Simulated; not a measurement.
# Mn2Sb2F4Br2, PBE: a self-consistent calculation at fixed positions

Program: an electronic-structure code (development build), plane waves with its own PAW datasets. The cell is a known structure type with other elements put in, then strained and with its atoms displaced. It was generated, and needn't be a real material.

## Input

Lengths are in Å, energies in eV and positions fractional. Keys for the starting density, mixing and convergence are left out.

```yaml
crystal:
  lattice:
    - [0.000401, 3.748288, 0.027765]
    - [6.111702, -1.873484, -0.020755]
    - [0.171798, -0.06908, -9.245585]
  atoms:
    - { symbol: Mn, position: [0.049558, 0.975711, 0.536827] }
    - { symbol: Sb, position: [0.28874, 0.593571, 0.800443] }
    - { symbol: Sb, position: [0.782746, 0.442263, 0.196348] }
    - { symbol: F, position: [0.899353, 0.888248, 0.761397] }
    - { symbol: F, position: [0.019637, 0.184289, 0.241527] }
    - { symbol: Br, position: [0.37757, 0.705209, 0.44243] }
    - { symbol: Br, position: [0.533601, 0.228219, 0.580553] }
    - { symbol: F, position: [0.324789, 0.787774, 0.050674] }
    - { symbol: F, position: [0.635362, 0.238808, 0.952619] }
    - { symbol: Mn, position: [0.034257, 0.052493, 0.985793] }
kpoints:
  mp_grid: { grid: [5, 3, 2], shift: [0.0, 0.5, 0.0] }
magnetization:
  spin_polarized: false
scf:
  occupations: { method: fermi_dirac }
  lower_state_search: "off"
hamiltonian:
  pseudopotentials: { kind: paw }
  xc: pbe
basis:
  ecutwfc: 420
```

## Result

- Free energy: -29558.8659 eV per cell, -2955.8866 eV per atom (its zero depends on the PAW datasets)
- Energy extrapolated to zero smearing: -29558.5390 eV per cell
- Valence electrons: 102
- k-points at the start of the run: 16
- Spin: not polarised

Electrons near each atom are the smooth valence density's integral over a sphere (radii in Å: Mn 1.40, Sb 1.40, F 0.96, Br 1.40). The spheres may overlap, only waves up to 11 Å⁻¹ are summed, and the values aren't ionic charges.

| Atom | Electrons |
|---|---|
| Mn 1 | 14.45 |
| Sb 2 | 12.67 |
| Sb 3 | 12.73 |
| F 4 | 6.63 |
| F 5 | 6.64 |
| Br 6 | 6.04 |
| Br 7 | 6.28 |
| F 8 | 6.59 |
| F 9 | 6.62 |
| Mn 10 | 13.77 |

Long-wave Fourier components of the smooth valence density, as its integral over the cell times exp(-iG·r), in electrons:

| h k l | d, Å | Re | Im |
|---|---|---|---|
| 0 0 1 | 9.245 | 11.6 | 5.35 |
| 0 1 0 | 6.111 | 12.4 | -1.85 |
| 0 1 1 | 5.145 | -16.4 | 2.16 |
| 0 1 -1 | 5.052 | 8.20 | -13.6 |
| 0 0 2 | 4.622 | 9.25 | -4.60 |
| 0 1 2 | 3.722 | 25.1 | -5.41 |
| 0 1 -2 | 3.652 | 32.9 | 1.92 |
| 1 0 0 | 3.584 | 19.1 | -5.90 |
| 1 -1 0 | 3.583 | 8.10 | -0.60 |
| 1 -1 -1 | 3.363 | -2.37 | -3.82 |
| 1 0 -1 | 3.351 | -10.2 | 4.93 |
| 1 0 1 | 3.332 | 10.4 | -0.48 |
| 1 -1 1 | 3.318 | -13.5 | 12.5 |
| 0 0 3 | 3.082 | -9.85 | 9.29 |

This state isn't known to be the ground state.
